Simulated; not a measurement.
# Na2As4In2K4, PBE: a self-consistent calculation at fixed positions

Program: an electronic-structure code (development build), plane waves with its own PAW datasets. The cell is strained, with displaced atoms. It was generated, and needn't be a real material.

## Input

Lengths are in Å, energies in eV and positions fractional. Keys for the starting density, mixing and convergence are left out.

```yaml
crystal:
  lattice:
    - [0.063502, 0.266666, 6.938709]
    - [7.057746, -0.04328, 0.06339]
    - [3.448261, 7.404166, -3.137141]
  atoms:
    - { symbol: Na, position: [0.263178, 0.990434, 0.993933] }
    - { symbol: Na, position: [0.724615, 0.003996, 0.01208] }
    - { symbol: As, position: [0.561313, 0.581355, 0.168209] }
    - { symbol: As, position: [0.434928, 0.362156, 0.8043] }
    - { symbol: As, position: [0.857878, 0.820437, 0.788441] }
    - { symbol: As, position: [0.118911, 0.161131, 0.216408] }
    - { symbol: In, position: [0.720893, 0.480201, 0.994653] }
    - { symbol: In, position: [0.246656, 0.521185, 0.999713] }
    - { symbol: K, position: [0.837118, 0.442619, 0.657713] }
    - { symbol: K, position: [0.150353, 0.620536, 0.33802] }
    - { symbol: K, position: [0.704334, 0.102715, 0.377216] }
    - { symbol: K, position: [0.321657, 0.90898, 0.655134] }
kpoints:
  mp_grid: { grid: [3, 3, 3], shift: [0.0, 0.5, 0.5] }
magnetization:
  spin_polarized: false
scf:
  occupations: { method: fermi_dirac }
  lower_state_search: "off"
hamiltonian:
  pseudopotentials: { kind: paw }
  xc: pbe
basis:
  ecutwfc: 420
```

## Result

- Free energy: -39748.3177 eV per cell, -3312.3598 eV per atom (its zero depends on the PAW datasets)
- Energy extrapolated to zero smearing: -39748.3159 eV per cell
- Valence electrons: 140
- k-points at the start of the run: 14
- Spin: not polarised

Electrons near each atom are the smooth valence density's integral over a sphere (radii in Å: Na 1.40, As 1.40, In 1.40, K 1.40). The spheres may overlap, only waves up to 11 Å⁻¹ are summed, and the values aren't ionic charges.

| Atom | Electrons |
|---|---|
| Na 1 | 8.28 |
| Na 2 | 8.32 |
| As 3 | 14.31 |
| As 4 | 14.06 |
| As 5 | 13.95 |
| As 6 | 13.90 |
| In 7 | 11.59 |
| In 8 | 11.52 |
| K 9 | 7.83 |
| K 10 | 7.82 |
| K 11 | 7.87 |
| K 12 | 7.84 |

Long-wave Fourier components of the smooth valence density, as the integral over the cell of the density times exp(-iG·r), in electrons:

| h k l | d, Å | Re | Im |
|---|---|---|---|
| 0 0 1 | 7.542 | 39.5 | 1.97 |
| 1 0 0 | 6.486 | -7.51 | 1.56 |
| 0 1 0 | 6.425 | -13.8 | -0.60 |
| 0 1 1 | 6.358 | -20.7 | 0.10 |
| 1 0 -1 | 6.112 | -1.81 | 3.35 |
| 1 1 0 | 4.989 | 9.80 | 1.25 |
| 1 -1 -1 | 4.895 | 1.27 | -0.59 |
| 1 1 1 | 4.253 | -16.5 | -9.71 |
| 1 -1 0 | 4.233 | 21.5 | -5.93 |
| 1 0 1 | 4.228 | -17.9 | -3.96 |
| 0 1 -1 | 4.121 | -3.09 | 0.64 |
| 1 1 -1 | 4.074 | 24.3 | 7.57 |
| 0 1 2 | 4.068 | 2.75 | 5.73 |
| 1 -1 -2 | 3.990 | -29.9 | 8.67 |

This state isn't known to be the ground state.
